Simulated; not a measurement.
# Cu2W2O8, r2SCAN: a self-consistent calculation at fixed positions

Program: an electronic-structure code (development build), plane waves with its own PAW datasets. The cell matches entry 4000806 of the Crystallography Open Database, at 1.028 times its volume per atom.

## Input

Lengths are in Å, energies in eV and positions fractional. Keys for the starting density, mixing and convergence are left out.

```yaml
crystal:
  lattice:
    - [4.6634347, 0.0, 0.0]
    - [0.53785956, 5.77603735, 0.0]
    - [-0.12662941, -0.10335261, 4.89993746]
  atoms:
    - { symbol: Cu, position: [0.4977, 0.6621, 0.2458] }
    - { symbol: Cu, position: [0.5023, 0.3379, 0.7542] }
    - { symbol: W, position: [0.01607, 0.1769, 0.25208] }
    - { symbol: W, position: [0.98393, 0.8231, 0.74792] }
    - { symbol: O, position: [0.2526, 0.358, 0.4232] }
    - { symbol: O, position: [0.7474, 0.642, 0.5768] }
    - { symbol: O, position: [0.2178, 0.888, 0.4306] }
    - { symbol: O, position: [0.7822, 0.112, 0.5694] }
    - { symbol: O, position: [0.7388, 0.387, 0.0941] }
    - { symbol: O, position: [0.2612, 0.613, 0.9059] }
    - { symbol: O, position: [0.7763, 0.904, 0.0613] }
    - { symbol: O, position: [0.2237, 0.096, 0.9387] }
kpoints:
  mp_grid: { grid: [4, 3, 4], shift: [0.0, 0.0, 0.5] }
magnetization:
  spin_polarized: false
scf:
  occupations: { method: fermi_dirac, width: 0.0903 }
  lower_state_search: "off"
hamiltonian:
  pseudopotentials: { kind: paw }
  xc: r2scan
basis:
  ecutwfc: 500
```

## Result

- Free energy: -38605.7467 eV per cell, -3217.1456 eV per atom (its zero depends on the PAW datasets)
- Energy extrapolated to zero smearing: -38605.6681 eV per cell
- Valence electrons: 114
- k-points at the start of the run: 24
- Spin: not polarised

Electrons near each atom are the smooth valence density's integral over a sphere (radii in Å: Cu 1.40, W 1.40, O 0.95). The spheres may overlap, only waves up to 11 Å⁻¹ are summed, and the values aren't ionic charges.

| Atom | Electrons |
|---|---|
| Cu 1 | 18.77 |
| Cu 2 | 18.77 |
| W 3 | 13.47 |
| W 4 | 13.47 |
| O 5 | 5.80 |
| O 6 | 5.80 |
| O 7 | 5.80 |
| O 8 | 5.80 |
| O 9 | 5.77 |
| O 10 | 5.77 |
| O 11 | 5.78 |
| O 12 | 5.78 |

Long-wave Fourier components of the smooth valence density, as its integral over the cell times exp(-iG·r), in electrons:

| h k l | d, Å | Re | Im |
|---|---|---|---|
| 0 1 0 | 5.775 | -5.98 | 0.00 |
| 0 0 1 | 4.900 | 0.26 | 0.00 |
| 1 0 0 | 4.642 | -10.2 | 0.00 |
| 1 1 0 | 3.793 | 25.9 | 0.00 |
| 0 1 -1 | 3.776 | -9.23 | 0.00 |
| 0 1 1 | 3.698 | 8.22 | 0.00 |
| 1 -1 0 | 3.465 | 28.2 | 0.00 |
| 1 0 -1 | 3.411 | -0.08 | 0.00 |
| 1 0 1 | 3.331 | -3.28 | 0.00 |
| 1 1 -1 | 3.049 | 39.9 | 0.00 |
| 1 1 1 | 2.952 | -35.6 | 0.00 |
| 0 2 0 | 2.887 | -17.1 | 0.00 |
| 1 -1 -1 | 2.836 | -33.8 | 0.00 |
| 1 -1 1 | 2.823 | 32.4 | 0.00 |

This state isn't known to be the ground state.
